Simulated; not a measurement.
# Na4Tl6Ge2, RPBE with spin-orbit coupling: a self-consistent calculation at fixed positions

Program: an electronic-structure code (development build), plane waves with its own PAW datasets. The cell is a known structure type with other elements put in, then strained and with its atoms displaced. It was generated, and needn't be a real material.

## Input

Lengths are in Å, energies in eV and positions fractional. Keys for the starting density, mixing and convergence are left out.

```yaml
crystal:
  lattice:
    - [0.000943, 7.60749, 0.001846]
    - [6.632569, -3.802924, -0.009088]
    - [0.007405, -0.001459, -6.012528]
  atoms:
    - { symbol: Na, position: [0.502476, 0.338972, 0.026449] }
    - { symbol: Na, position: [0.488686, 0.629046, 0.499844] }
    - { symbol: Na, position: [0.17663, 0.677538, 0.984382] }
    - { symbol: Na, position: [0.819724, 0.312886, 0.443109] }
    - { symbol: Tl, position: [0.099617, 0.001754, 0.112595] }
    - { symbol: Tl, position: [0.864267, 0.007798, 0.549683] }
    - { symbol: Tl, position: [0.437495, 0.283526, 0.518113] }
    - { symbol: Tl, position: [0.536469, 0.672867, 0.00495] }
    - { symbol: Tl, position: [0.188769, 0.715681, 0.516797] }
    - { symbol: Tl, position: [0.824134, 0.262416, 0.037166] }
    - { symbol: Ge, position: [0.15769, 0.014693, 0.471222] }
    - { symbol: Ge, position: [0.840866, 0.0031, 0.947702] }
kpoints:
  mp_grid: { grid: [3, 3, 3], shift: [0.0, 0.0, 0.0] }
magnetization:
  noncollinear: true
  spin_orbit: true
scf:
  occupations: { method: fermi_dirac, width: 0.0387 }
hamiltonian:
  pseudopotentials: { kind: paw_fr }
  xc: rpbe
basis:
  ecutwfc: 420
```

## Result

- Free energy: -83511.7520 eV per cell, -6959.3127 eV per atom (its zero depends on the PAW datasets)
- Energy extrapolated to zero smearing: -83511.7403 eV per cell
- Valence electrons: 142
- k-points at the start of the run: 14
- Spin: spinor wavefunctions, with every site's spin moment under 0.01 μB

Electrons near each atom are the smooth valence density's integral over a sphere (radii in Å: Na 1.40, Tl 1.40, Ge 1.40). The spheres may overlap, only waves up to 11 Å⁻¹ are summed, and the values aren't ionic charges.

| Atom | Electrons |
|---|---|
| Na 1 | 8.57 |
| Na 2 | 8.58 |
| Na 3 | 8.40 |
| Na 4 | 8.58 |
| Tl 5 | 11.87 |
| Tl 6 | 11.74 |
| Tl 7 | 11.76 |
| Tl 8 | 11.51 |
| Tl 9 | 11.47 |
| Tl 10 | 11.73 |
| Ge 11 | 14.25 |
| Ge 12 | 14.06 |

Long-wave Fourier components of the smooth valence density, as its integral over the cell times exp(-iG·r), in electrons:

| h k l | d, Å | Re | Im |
|---|---|---|---|
| 0 1 0 | 6.633 | 20.2 | -4.58 |
| 1 0 0 | 6.600 | 8.97 | -0.52 |
| 1 -1 0 | 6.599 | 16.0 | 4.46 |
| 0 0 1 | 6.013 | -2.39 | -5.81 |
| 0 1 1 | 4.460 | -8.82 | 1.53 |
| 0 1 -1 | 4.449 | 3.37 | 2.22 |
| 1 -1 -1 | 4.448 | 8.63 | 14.2 |
| 1 0 1 | 4.447 | -4.05 | 14.9 |
| 1 0 -1 | 4.443 | 4.29 | 21.0 |
| 1 -1 1 | 4.441 | -10.3 | 14.6 |
| 1 1 0 | 3.824 | 57.8 | 2.64 |
| 1 -2 0 | 3.823 | 41.8 | 1.34 |
| 2 -1 0 | 3.804 | -46.4 | 1.44 |
| 0 2 0 | 3.317 | -2.32 | -9.61 |

This state isn't known to be the ground state.
